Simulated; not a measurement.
# Co2Cu4O6, PBE: a self-consistent calculation at fixed positions

Program: an electronic-structure code (development build), plane waves with its own PAW datasets. The cell matches entry 2002500 of the Crystallography Open Database, at 0.993 times its volume per atom.

## Input

Lengths are in Å, energies in eV and positions fractional. Keys for the starting density, mixing and convergence are left out.

```yaml
crystal:
  lattice:
    - [9.38605879, 0.0, 0.0]
    - [0.0, 3.97060664, 0.0]
    - [0.0, 0.0, 3.19037211]
  atoms:
    - { symbol: Co, position: [0.25, 0.25, 0.3432] }
    - { symbol: Co, position: [0.75, 0.75, 0.6568] }
    - { symbol: Cu, position: [0.0843, 0.75, 0.8067] }
    - { symbol: Cu, position: [0.4157, 0.75, 0.8067] }
    - { symbol: Cu, position: [0.5843, 0.25, 0.1933] }
    - { symbol: Cu, position: [0.9157, 0.25, 0.1933] }
    - { symbol: O, position: [0.25, 0.75, 0.437] }
    - { symbol: O, position: [0.75, 0.25, 0.563] }
    - { symbol: O, position: [0.09, 0.25, 0.866] }
    - { symbol: O, position: [0.41, 0.25, 0.866] }
    - { symbol: O, position: [0.59, 0.75, 0.134] }
    - { symbol: O, position: [0.91, 0.75, 0.134] }
kpoints:
  mp_grid: { grid: [2, 5, 6], shift: [0.5, 0.5, 0.0] }
magnetization:
  spin_polarized: true
scf:
  occupations: { method: fermi_dirac }
hamiltonian:
  pseudopotentials: { kind: paw }
  xc: pbe
basis:
  ecutwfc: 420
```

## Result

- Free energy: -40148.9562 eV per cell, -3345.7464 eV per atom (its zero depends on the PAW datasets)
- Energy extrapolated to zero smearing: -40148.7814 eV per cell
- Valence electrons: 146
- k-points at the start of the run: 12
- Spin: collinear
- Total spin moment of the cell: about 5.0 μB

Electrons near each atom are the smooth valence density's integral over a sphere (radii in Å: Co 1.39, Cu 1.40, O 0.95). The spheres may overlap, only waves up to 11 Å⁻¹ are summed, and the values aren't ionic charges. The spin moments are the program's own, from other spheres that don't overlap.

| Atom | Electrons | Spin moment, μB |
|---|---|---|
| Co 1 | 16.54 | 2.28 |
| Co 2 | 16.54 | 2.28 |
| Cu 3 | 19.01 | -0.07 |
| Cu 4 | 19.01 | -0.07 |
| Cu 5 | 19.01 | -0.07 |
| Cu 6 | 19.01 | -0.07 |
| O 7 | 5.69 | 0.11 |
| O 8 | 5.69 | 0.11 |
| O 9 | 5.66 | 0.05 |
| O 10 | 5.66 | 0.05 |
| O 11 | 5.66 | 0.05 |
| O 12 | 5.66 | 0.05 |

Long-wave Fourier components of the smooth valence density, as its integral over the cell times exp(-iG·r), in electrons:

| h k l | d, Å | Re | Im |
|---|---|---|---|
| 2 0 0 | 4.693 | 1.85 | 0.00 |
| 1 1 0 | 3.657 | 3.74 | 0.00 |
| 1 -1 0 | 3.657 | -3.74 | 0.00 |
| 0 0 1 | 3.190 | 10.3 | 0.00 |
| 1 0 1 | 3.021 | 10.3 | 0.00 |
| 1 0 -1 | 3.021 | -10.3 | 0.00 |
| 2 0 1 | 2.638 | 34.0 | 0.00 |
| 2 0 -1 | 2.638 | 34.0 | 0.00 |
| 0 1 1 | 2.487 | -53.7 | 0.00 |
| 0 1 -1 | 2.487 | 53.7 | 0.00 |
| 3 1 0 | 2.458 | 52.0 | 0.00 |
| 3 -1 0 | 2.458 | -52.0 | 0.00 |
| 1 1 1 | 2.404 | 9.13 | 0.00 |
| 1 1 -1 | 2.404 | 9.13 | 0.00 |

This state isn't known to be the ground state.
